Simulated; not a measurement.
# MnInNi2, PBE: a self-consistent calculation at fixed positions

Program: an electronic-structure code (development build), plane waves with its own PAW datasets. The cell is strained, with displaced atoms. It was generated, and needn't be a real material.

## Input

Lengths are in Å, energies in eV and positions fractional. Keys for the starting density, mixing and convergence are left out.

```yaml
crystal:
  lattice:
    - [0.004564, 3.104013, 3.102839]
    - [3.102077, 0.004763, 3.10264]
    - [3.098065, 3.099802, 0.008775]
  atoms:
    - { symbol: Mn, position: [0.472497, 0.489764, 0.545642] }
    - { symbol: In, position: [0.984951, 0.972201, 0.033077] }
    - { symbol: Ni, position: [0.259125, 0.285075, 0.195314] }
    - { symbol: Ni, position: [0.706075, 0.766681, 0.774302] }
kpoints:
  mp_grid: { grid: [5, 5, 5], shift: [0.5, 0.5, 0.5] }
magnetization:
  spin_polarized: false
scf:
  occupations: { method: fermi_dirac }
  lower_state_search: "off"
hamiltonian:
  pseudopotentials: { kind: paw }
  xc: pbe
basis:
  ecutwfc: 420
```

## Result

- Free energy: -21174.6598 eV per cell, -5293.6650 eV per atom (its zero depends on the PAW datasets)
- Energy extrapolated to zero smearing: -21174.4996 eV per cell
- Valence electrons: 64
- k-points at the start of the run: 63
- Spin: not polarised

Electrons near each atom are the smooth valence density's integral over a sphere (radii in Å: Mn 1.40, In 1.40, Ni 1.38). The spheres may overlap, only waves up to 11 Å⁻¹ are summed, and the values aren't ionic charges.

| Atom | Electrons |
|---|---|
| Mn 1 | 14.28 |
| In 2 | 11.68 |
| Ni 3 | 17.67 |
| Ni 4 | 17.59 |

Long-wave Fourier components of the smooth valence density, as its integral over the cell times exp(-iG·r), in electrons:

| h k l | d, Å | Re | Im |
|---|---|---|---|
| 1 1 1 | 3.585 | -3.45 | 1.07 |
| 1 0 0 | 3.578 | -7.48 | -1.68 |
| 0 1 0 | 3.578 | -4.55 | 1.05 |
| 0 0 1 | 3.571 | 4.71 | 2.15 |
| 1 0 1 | 3.099 | -8.75 | -7.74 |
| 1 1 0 | 3.098 | -9.15 | 6.04 |
| 0 1 1 | 3.098 | -9.01 | -0.78 |
| 2 1 1 | 2.194 | 35.4 | 5.20 |
| 1 2 1 | 2.194 | 35.7 | -1.34 |
| 1 1 2 | 2.191 | 34.4 | -0.49 |
| 1 -1 0 | 2.191 | 34.9 | 6.46 |
| 0 1 -1 | 2.188 | 33.3 | -0.68 |
| 1 0 -1 | 2.188 | 32.9 | 5.48 |
| 2 2 1 | 1.871 | -6.76 | 0.14 |

This state isn't known to be the ground state.
